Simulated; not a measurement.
# Pt4Ho2, r2SCAN +U: a self-consistent calculation at fixed positions

Program: an electronic-structure code (development build), plane waves with its own PAW datasets. The cell matches entry 1537883 of the Crystallography Open Database, at 1.007 times its volume per atom.

## Input

Lengths are in Å, energies in eV and positions fractional. Keys for the starting density, mixing and convergence are left out.

```yaml
crystal:
  lattice:
    - [0.0, 3.80150297, 3.80150297]
    - [3.80150297, 0.0, 3.80150297]
    - [3.80150297, 3.80150297, 0.0]
  atoms:
    - { symbol: Pt, position: [0.625, 0.625, 0.625], spin: 0.0 }
    - { symbol: Pt, position: [0.125, 0.625, 0.625], spin: 0.0 }
    - { symbol: Pt, position: [0.625, 0.625, 0.125], spin: 0.0 }
    - { symbol: Pt, position: [0.625, 0.125, 0.625], spin: 0.0 }
    - { symbol: Ho, position: [0.0, 0.0, 0.0], spin: 4.0 }
    - { symbol: Ho, position: [0.25, 0.25, 0.25], spin: 4.0 }
kpoints:
  mp_grid: { grid: [4, 4, 4], shift: [0.0, 0.0, 0.0] }
magnetization:
  spin_polarized: true
scf:
  occupations: { method: fermi_dirac, width: 0.0276 }
hamiltonian:
  pseudopotentials: { kind: paw }
  xc: r2scan
  hubbard:
    projectors: all-electron-ortho-atomic
    sites: [{ species: Ho, l: f, u_eff: 2.53 }]
basis:
  ecutwfc: 500
```

## Result

- Free energy: -72817.9939 eV per cell, -12136.3323 eV per atom (its zero depends on the PAW datasets)
- Energy extrapolated to zero smearing: -72817.9904 eV per cell
- Valence electrons: 114
- k-points at the start of the run: 36 (the crystal's symmetry wasn't imposed)
- Spin: collinear
- Total spin moment of the cell: about 8.2 μB

Electrons near each atom are the smooth valence density's integral over a sphere (radii in Å: Pt 1.40, Ho 1.40). The spheres may overlap, only waves up to 11 Å⁻¹ are summed, and the values aren't ionic charges. The spin moments are the program's own, from other spheres that don't overlap.

| Atom | Electrons | Spin moment, μB |
|---|---|---|
| Pt 1 | 17.21 | -0.03 |
| Pt 2 | 17.21 | -0.03 |
| Pt 3 | 17.21 | -0.03 |
| Pt 4 | 17.21 | -0.03 |
| Ho 5 | 18.77 | 4.08 |
| Ho 6 | 18.77 | 4.08 |

Long-wave Fourier components of the smooth valence density, as its integral over the cell times exp(-iG·r), in electrons:

| h k l | d, Å | Re | Im |
|---|---|---|---|
| 0 0 1 | 4.390 | -3.49 | 3.49 |
| 0 1 0 | 4.390 | -3.49 | 3.49 |
| 1 0 0 | 4.390 | -3.49 | 3.49 |
| 1 1 1 | 4.390 | -3.49 | -3.49 |
| 1 2 1 | 2.688 | 24.5 | 0.00 |
| 2 1 1 | 2.688 | 24.5 | 0.00 |
| 0 1 -1 | 2.688 | 24.5 | 0.00 |
| 1 0 -1 | 2.688 | 24.5 | 0.00 |
| 1 1 2 | 2.688 | 24.5 | 0.00 |
| 1 -1 0 | 2.688 | 24.5 | 0.00 |
| 0 1 2 | 2.292 | 22.0 | 22.0 |
| 0 2 1 | 2.292 | 22.0 | 22.0 |
| 1 0 2 | 2.292 | 22.0 | 22.0 |
| 1 1 -1 | 2.292 | 22.0 | -22.0 |

This state isn't known to be the ground state. An open f shell has many self-consistent states, and a run often ends in a higher one.
